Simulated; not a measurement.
# Ti2N2Br2, RPBE: a self-consistent calculation at fixed positions

Program: an electronic-structure code (development build), plane waves with its own PAW datasets. The cell is strained, with displaced atoms. It was generated, and needn't be a real material.

## Input

Lengths are in Å, energies in eV and positions fractional. Keys for the starting density, mixing and convergence are left out.

```yaml
crystal:
  lattice:
    - [3.899511, 0.020669, 0.007577]
    - [0.017627, 3.330611, -0.015234]
    - [0.016076, -0.0379, 8.397775]
  atoms:
    - { symbol: Ti, position: [0.005787, 0.479032, 0.083771] }
    - { symbol: Ti, position: [0.494148, 0.995371, 0.915831] }
    - { symbol: "N", position: [0.002586, 0.99945, 0.943967] }
    - { symbol: "N", position: [0.505079, 0.502949, 0.050823] }
    - { symbol: Br, position: [0.021617, 0.975539, 0.333746] }
    - { symbol: Br, position: [0.502185, 0.484437, 0.668189] }
kpoints:
  mp_grid: { grid: [5, 5, 2], shift: [0.0, 0.0, 0.5] }
magnetization:
  spin_polarized: false
scf:
  occupations: { method: fermi_dirac, width: 0.032 }
  lower_state_search: "off"
hamiltonian:
  pseudopotentials: { kind: paw }
  xc: rpbe
basis:
  ecutwfc: 420
```

## Result

- Free energy: -11365.8847 eV per cell, -1894.3141 eV per atom (its zero depends on the PAW datasets)
- Energy extrapolated to zero smearing: -11365.8847 eV per cell
- Valence electrons: 48
- k-points at the start of the run: 25
- Spin: not polarised

Electrons near each atom are the smooth valence density's integral over a sphere (radii in Å: Ti 1.40, N 1.02, Br 1.40). The spheres may overlap, only waves up to 11 Å⁻¹ are summed, and the values aren't ionic charges.

| Atom | Electrons |
|---|---|
| Ti 1 | 11.57 |
| Ti 2 | 11.64 |
| N 3 | 5.02 |
| N 4 | 5.03 |
| Br 5 | 6.09 |
| Br 6 | 6.09 |

Long-wave Fourier components of the smooth valence density, as the integral over the cell of the density times exp(-iG·r), in electrons:

| h k l | d, Å | Re | Im |
|---|---|---|---|
| 0 0 1 | 8.398 | 21.8 | 0.21 |
| 0 0 2 | 4.199 | 10.7 | 0.30 |
| 1 0 0 | 3.899 | -0.04 | -1.08 |
| 1 0 1 | 3.542 | -0.47 | -12.2 |
| 1 0 -1 | 3.531 | 0.35 | 11.6 |
| 0 1 0 | 3.330 | 0.04 | -0.53 |
| 0 1 -1 | 3.106 | -0.12 | -5.10 |
| 0 1 1 | 3.086 | 0.08 | 3.76 |
| 1 0 2 | 2.863 | 0.39 | -3.60 |
| 1 0 -2 | 2.852 | -0.47 | 3.51 |
| 0 0 3 | 2.799 | 8.51 | 0.08 |
| 0 1 -2 | 2.621 | 1.24 | -18.9 |
| 0 1 2 | 2.598 | -1.37 | 18.0 |
| 1 1 0 | 2.546 | -2.58 | -1.00 |

This state isn't known to be the ground state.
